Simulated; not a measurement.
# Rh2O4, r2SCAN: a self-consistent calculation at fixed positions

Program: an electronic-structure code (development build), plane waves with its own PAW datasets. The cell is a known structure type with other elements put in, at an estimated volume. It was generated, and needn't be a real material.

## Input

Lengths are in Å, energies in eV and positions fractional. Keys for the starting density, mixing and convergence are left out.

```yaml
crystal:
  lattice:
    - [4.62023185, 0.0, 0.0]
    - [0.0, 4.62023185, 0.0]
    - [0.0, 0.0, 3.03711715]
  atoms:
    - { symbol: Rh, position: [0.0, 0.0, 0.0], spin: 5.0 }
    - { symbol: Rh, position: [0.5, 0.5, 0.5], spin: 5.0 }
    - { symbol: O, position: [0.304, 0.304, 0.0] }
    - { symbol: O, position: [0.696, 0.696, 0.0] }
    - { symbol: O, position: [0.804, 0.196, 0.5] }
    - { symbol: O, position: [0.196, 0.804, 0.5] }
kpoints:
  mp_grid: { grid: [4, 4, 6], shift: [0.5, 0.5, 0.5] }
magnetization:
  spin_polarized: true
scf:
  occupations: { method: fermi_dirac }
hamiltonian:
  pseudopotentials: { kind: paw }
  xc: r2scan
basis:
  ecutwfc: 500
```

## Result

- Free energy: -15100.1324 eV per cell, -2516.6887 eV per atom (its zero depends on the PAW datasets)
- Energy extrapolated to zero smearing: -15100.0851 eV per cell
- Valence electrons: 58
- k-points at the start of the run: 9
- Spin: collinear
- Total spin moment of the cell: about 1.2 μB

Electrons near each atom are the smooth valence density's integral over a sphere (radii in Å: Rh 1.40, O 0.95). The spheres may overlap, only waves up to 11 Å⁻¹ are summed, and the values aren't ionic charges. The spin moments are the program's own, from other spheres that don't overlap.

| Atom | Electrons | Spin moment, μB |
|---|---|---|
| Rh 1 | 16.79 | 0.28 |
| Rh 2 | 16.79 | 0.28 |
| O 3 | 5.70 | 0.13 |
| O 4 | 5.70 | 0.13 |
| O 5 | 5.70 | 0.13 |
| O 6 | 5.70 | 0.13 |

Long-wave Fourier components of the smooth valence density, as its integral over the cell times exp(-iG·r), in electrons:

| h k l | d, Å | Re | Im |
|---|---|---|---|
| 1 1 0 | 3.267 | 24.3 | 0.00 |
| 1 -1 0 | 3.267 | 24.3 | 0.00 |
| 0 1 1 | 2.538 | 12.8 | 0.00 |
| 0 1 -1 | 2.538 | 12.8 | 0.00 |
| 1 0 1 | 2.538 | 12.8 | 0.00 |
| 1 0 -1 | 2.538 | 12.8 | 0.00 |
| 0 2 0 | 2.310 | 5.23 | 0.00 |
| 2 0 0 | 2.310 | 5.23 | 0.00 |
| 1 1 1 | 2.224 | -12.1 | 0.00 |
| 1 1 -1 | 2.224 | -12.1 | 0.00 |
| 1 -1 1 | 2.224 | 12.1 | 0.00 |
| 1 -1 -1 | 2.224 | 12.1 | 0.00 |
| 1 2 0 | 2.066 | 7.45 | 0.00 |
| 1 -2 0 | 2.066 | -7.45 | 0.00 |

This state isn't known to be the ground state.
